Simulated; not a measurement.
# NGeCa3Pb3Y, r2SCAN: a self-consistent calculation at fixed positions

Program: an electronic-structure code (development build), plane waves with its own PAW datasets. The cell is a stack of two films. It was generated, and needn't be a real material.

## Input

Lengths are in Å, energies in eV and positions fractional. Keys for the starting density, mixing and convergence are left out.

```yaml
crystal:
  lattice:
    - [4.91803, -0.044989, -0.077635]
    - [-0.044989, 4.780668, -0.110431]
    - [-0.159, -0.226167, 9.671789]
  atoms:
    - { symbol: "N", position: [0.649856, 0.125374, 0.120196] }
    - { symbol: Ge, position: [0.134209, 0.641356, 0.370152] }
    - { symbol: Ca, position: [0.655508, 0.141687, 0.363029] }
    - { symbol: Ca, position: [0.171832, 0.135051, 0.114434] }
    - { symbol: Ca, position: [0.600141, 0.665284, 0.125879] }
    - { symbol: Pb, position: [0.993677, 0.013863, 0.866348] }
    - { symbol: Pb, position: [0.016696, 0.523094, 0.600489] }
    - { symbol: Pb, position: [0.544671, 0.484002, 0.858957] }
    - { symbol: "Y", position: [0.561521, 0.958994, 0.626838] }
kpoints:
  mp_grid: { grid: [4, 4, 2], shift: [0.0, 0.0, 0.0] }
magnetization:
  spin_polarized: false
scf:
  occupations: { method: cold, width: 0.204 }
  lower_state_search: "off"
hamiltonian:
  pseudopotentials: { kind: paw }
  xc: r2scan
basis:
  ecutwfc: 500
```

## Result

- Free energy: -49775.3901 eV per cell, -5530.5989 eV per atom (its zero depends on the PAW datasets)
- Energy extrapolated to zero smearing: -49775.3948 eV per cell
- Valence electrons: 102
- k-points at the start of the run: 20
- Spin: not polarised

Electrons near each atom are the smooth valence density's integral over a sphere (radii in Å: N 1.02, Ge 1.40, Ca 1.40, Pb 1.40, Y 1.40). The spheres may overlap, only waves up to 11 Å⁻¹ are summed, and the values aren't ionic charges.

| Atom | Electrons |
|---|---|
| N 1 | 4.74 |
| Ge 2 | 12.99 |
| Ca 3 | 8.56 |
| Ca 4 | 8.66 |
| Ca 5 | 8.69 |
| Pb 6 | 12.15 |
| Pb 7 | 12.22 |
| Pb 8 | 12.12 |
| Y 9 | 8.87 |

Long-wave Fourier components of the smooth valence density, as its integral over the cell times exp(-iG·r), in electrons:

| h k l | d, Å | Re | Im |
|---|---|---|---|
| 0 0 1 | 9.660 | 1.27 | 1.85 |
| 1 0 0 | 4.915 | 2.31 | 4.11 |
| 0 0 2 | 4.830 | -0.99 | 2.92 |
| 0 1 0 | 4.776 | -1.42 | 2.53 |
| 1 0 -1 | 4.440 | -4.68 | 1.55 |
| 0 1 -1 | 4.364 | 8.69 | -6.23 |
| 1 0 1 | 4.324 | -13.3 | 6.04 |
| 0 1 1 | 4.204 | 9.09 | -10.1 |
| 1 0 -2 | 3.503 | 0.87 | -7.77 |
| 0 1 -2 | 3.479 | -0.20 | 4.07 |
| 1 -1 0 | 3.460 | -5.65 | 2.96 |
| 1 1 0 | 3.392 | 4.08 | 8.92 |
| 1 0 2 | 3.390 | 6.85 | 4.01 |
| 0 1 2 | 3.319 | -2.60 | -3.95 |

This state isn't known to be the ground state.
